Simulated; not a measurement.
# Sr4K2, r2SCAN: a self-consistent calculation at fixed positions

Program: an electronic-structure code (development build), plane waves with its own PAW datasets. The cell is a known structure type with other elements put in, at an estimated volume. It was generated, and needn't be a real material.

## Input

Lengths are in Å, energies in eV and positions fractional. Keys for the starting density, mixing and convergence are left out.

```yaml
crystal:
  lattice:
    - [0.0, 5.080446, 0.0]
    - [5.080446, 0.0, 0.0]
    - [2.540223, 2.540223, -8.964299]
  atoms:
    - { symbol: Sr, position: [0.5, 0.0, 0.0] }
    - { symbol: Sr, position: [0.0, 0.5, 0.0] }
    - { symbol: Sr, position: [0.329, 0.329, 0.342] }
    - { symbol: Sr, position: [0.671, 0.671, 0.658] }
    - { symbol: K, position: [0.138, 0.138, 0.724] }
    - { symbol: K, position: [0.862, 0.862, 0.276] }
kpoints:
  mp_grid: { grid: [4, 4, 2], shift: [0.0, 0.0, 0.5] }
magnetization:
  spin_polarized: false
scf:
  occupations: { method: fermi_dirac, width: 0.1196 }
  lower_state_search: "off"
hamiltonian:
  pseudopotentials: { kind: paw }
  xc: r2scan
basis:
  ecutwfc: 500
```

## Result

- Free energy: -17301.6004 eV per cell, -2883.6001 eV per atom (its zero depends on the PAW datasets)
- Energy extrapolated to zero smearing: -17301.4414 eV per cell
- Valence electrons: 58
- k-points at the start of the run: 10
- Spin: not polarised

Electrons near each atom are the smooth valence density's integral over a sphere (radii in Å: Sr 1.40, K 1.40). The spheres may overlap, only waves up to 11 Å⁻¹ are summed, and the values aren't ionic charges.

| Atom | Electrons |
|---|---|
| Sr 1 | 8.11 |
| Sr 2 | 8.11 |
| Sr 3 | 8.01 |
| Sr 4 | 8.01 |
| K 5 | 7.94 |
| K 6 | 7.94 |

Long-wave Fourier components of the smooth valence density, as its integral over the cell times exp(-iG·r), in electrons:

| h k l | d, Å | Re | Im |
|---|---|---|---|
| 0 0 1 | 8.964 | 5.46 | 0.00 |
| 0 1 0 | 4.888 | 2.17 | 0.00 |
| 0 1 1 | 4.888 | 2.17 | 0.00 |
| 1 0 0 | 4.888 | 2.17 | 0.00 |
| 1 0 1 | 4.888 | 2.17 | 0.00 |
| 0 0 2 | 4.482 | -4.39 | 0.00 |
| 0 1 2 | 3.871 | 1.36 | 0.00 |
| 0 1 -1 | 3.871 | 1.35 | 0.00 |
| 1 0 2 | 3.871 | 1.36 | 0.00 |
| 1 0 -1 | 3.871 | 1.35 | 0.00 |
| 1 1 1 | 3.592 | 11.4 | 0.00 |
| 1 -1 0 | 3.592 | 11.4 | 0.00 |
| 1 1 0 | 3.335 | -17.3 | 0.00 |
| 1 1 2 | 3.335 | -17.3 | 0.00 |

This state isn't known to be the ground state.
